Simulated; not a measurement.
# Eu2P2, PBE +U: a self-consistent calculation at fixed positions

Program: an electronic-structure code (development build), plane waves with its own PAW datasets. The cell is a known structure type with other elements put in, at an estimated volume. It was generated, and needn't be a real material.

## Input

Lengths are in Å, energies in eV and positions fractional. Keys for the starting density, mixing and convergence are left out.

```yaml
crystal:
  lattice:
    - [5.76750684, 2.88375342, 2.88375342]
    - [2.88375342, 5.76750684, 2.88375342]
    - [2.88375342, 2.88375342, 5.76750684]
  symmetry: { detect: false, time_reversal: true }
  atoms:
    - { symbol: Eu, position: [0.0, 0.0, 0.0], spin: 6.0 }
    - { symbol: Eu, position: [0.5, 0.5, 0.5], spin: -6.0 }
    - { symbol: P, position: [0.25, 0.25, 0.25] }
    - { symbol: P, position: [0.75, 0.75, 0.75] }
kpoints:
  mp_grid: { grid: [5, 5, 5], shift: [0.0, 0.0, 0.0] }
magnetization:
  spin_polarized: true
scf:
  occupations: { method: gaussian, width: 0.046 }
  lower_state_search: "off"
hamiltonian:
  pseudopotentials: { kind: paw }
  xc: pbe
  hubbard:
    projectors: all-electron-ortho-atomic
    sites: [{ l: f, u_eff: 4.01, site: 0 }, { l: f, u_eff: 4.01, site: 1 }]
basis:
  ecutwfc: 420
```

## Result

- Free energy: -19047.3809 eV per cell, -4761.8452 eV per atom (its zero depends on the PAW datasets)
- Energy extrapolated to zero smearing: -19047.3779 eV per cell
- Valence electrons: 44
- k-points at the start of the run: 63
- Spin: collinear
- Total spin moment of the cell: about 0.0 μB

Electrons near each atom are the smooth valence density's integral over a sphere (radii in Å: Eu 1.40, P 1.39). The spheres may overlap, only waves up to 11 Å⁻¹ are summed, and the values aren't ionic charges. The spin moments are the program's own, from other spheres that don't overlap.

| Atom | Electrons | Spin moment, μB |
|---|---|---|
| Eu 1 | 14.88 | 6.62 |
| Eu 2 | 14.88 | -6.62 |
| P 3 | 4.50 | 0.00 |
| P 4 | 4.50 | 0.00 |

Long-wave Fourier components of the smooth valence density, as its integral over the cell times exp(-iG·r), in electrons:

| h k l | d, Å | Re | Im |
|---|---|---|---|
| 2 2 2 | 3.330 | 16.7 | 0.00 |
| 0 1 1 | 3.330 | 16.7 | 0.00 |
| 1 0 1 | 3.330 | 16.7 | 0.00 |
| 1 1 0 | 3.330 | 16.7 | 0.00 |
| 1 1 2 | 2.884 | 22.1 | 0.00 |
| 1 2 1 | 2.884 | 22.1 | 0.00 |
| 2 1 1 | 2.884 | 22.1 | 0.00 |
| 3 3 2 | 2.039 | 13.0 | 0.00 |
| 0 1 -1 | 2.039 | 13.0 | 0.00 |
| 2 3 3 | 2.039 | 13.0 | 0.00 |
| 3 2 3 | 2.039 | 13.0 | 0.00 |
| 1 0 -1 | 2.039 | 13.0 | 0.00 |
| 1 -1 0 | 2.039 | 13.0 | 0.00 |
| 3 4 3 | 1.739 | 9.36 | 0.00 |

This state isn't known to be the ground state.
